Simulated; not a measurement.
# Sn2O4BrPr, PBE: a self-consistent calculation at fixed positions

Program: an electronic-structure code (development build), plane waves with its own PAW datasets. The cell is a known structure type with other elements put in, at an estimated volume. It was generated, and needn't be a real material.

## Input

Lengths are in Å, energies in eV and positions fractional. Keys for the starting density, mixing and convergence are left out.

```yaml
crystal:
  lattice:
    - [3.75654775, 0.0, 0.0]
    - [0.0, 3.75654775, 0.0]
    - [0.0, 0.0, 8.8974452]
  atoms:
    - { symbol: Sn, position: [0.5, 0.5, 0.7285] }
    - { symbol: Sn, position: [0.5, 0.5, 0.2715] }
    - { symbol: O, position: [0.5, 0.0, 0.85] }
    - { symbol: O, position: [0.0, 0.5, 0.85] }
    - { symbol: O, position: [0.5, 0.0, 0.15] }
    - { symbol: O, position: [0.0, 0.5, 0.15] }
    - { symbol: Br, position: [0.0, 0.0, 0.5] }
    - { symbol: Pr, position: [0.0, 0.0, 0.0] }
kpoints:
  mp_grid: { grid: [5, 5, 2], shift: [0.5, 0.5, 0.5] }
magnetization:
  spin_polarized: true
scf:
  occupations: { method: fermi_dirac }
hamiltonian:
  pseudopotentials: { kind: paw }
  xc: pbe
basis:
  ecutwfc: 420
```

## Result

- Free energy: -24040.7506 eV per cell, -3005.0938 eV per atom (its zero depends on the PAW datasets)
- Energy extrapolated to zero smearing: -24040.6482 eV per cell
- Valence electrons: 72
- k-points at the start of the run: 6
- Spin: collinear
- Total spin moment of the cell: about 1.0 μB

Electrons near each atom are the smooth valence density's integral over a sphere (radii in Å: Sn 1.40, O 0.95, Br 1.40, Pr 1.40). The spheres may overlap, only waves up to 11 Å⁻¹ are summed, and the values aren't ionic charges. The spin moments are the program's own, from other spheres that don't overlap.

| Atom | Electrons | Spin moment, μB |
|---|---|---|
| Sn 1 | 12.28 | -0.01 |
| Sn 2 | 12.28 | -0.01 |
| O 3 | 5.73 | -0.04 |
| O 4 | 5.73 | -0.04 |
| O 5 | 5.73 | -0.04 |
| O 6 | 5.73 | -0.04 |
| Br 7 | 6.01 | 0.01 |
| Pr 8 | 10.70 | 1.13 |

Long-wave Fourier components of the smooth valence density, as its integral over the cell times exp(-iG·r), in electrons:

| h k l | d, Å | Re | Im |
|---|---|---|---|
| 0 0 1 | 8.897 | 15.4 | 0.00 |
| 0 0 2 | 4.449 | -13.5 | 0.00 |
| 0 1 0 | 3.756 | -7.69 | 0.00 |
| 1 0 0 | 3.756 | -7.69 | 0.00 |
| 0 1 1 | 3.461 | 5.71 | 0.00 |
| 0 1 -1 | 3.461 | 5.71 | 0.00 |
| 1 0 1 | 3.461 | 5.71 | 0.00 |
| 1 0 -1 | 3.461 | 5.71 | 0.00 |
| 0 0 3 | 2.966 | -7.90 | 0.00 |
| 0 1 2 | 2.870 | 22.9 | 0.00 |
| 0 1 -2 | 2.870 | 22.9 | 0.00 |
| 1 0 2 | 2.870 | 22.9 | 0.00 |
| 1 0 -2 | 2.870 | 22.9 | 0.00 |
| 1 1 0 | 2.656 | 4.76 | 0.00 |

This state isn't known to be the ground state. An open f shell has many self-consistent states, and a run often ends in a higher one.
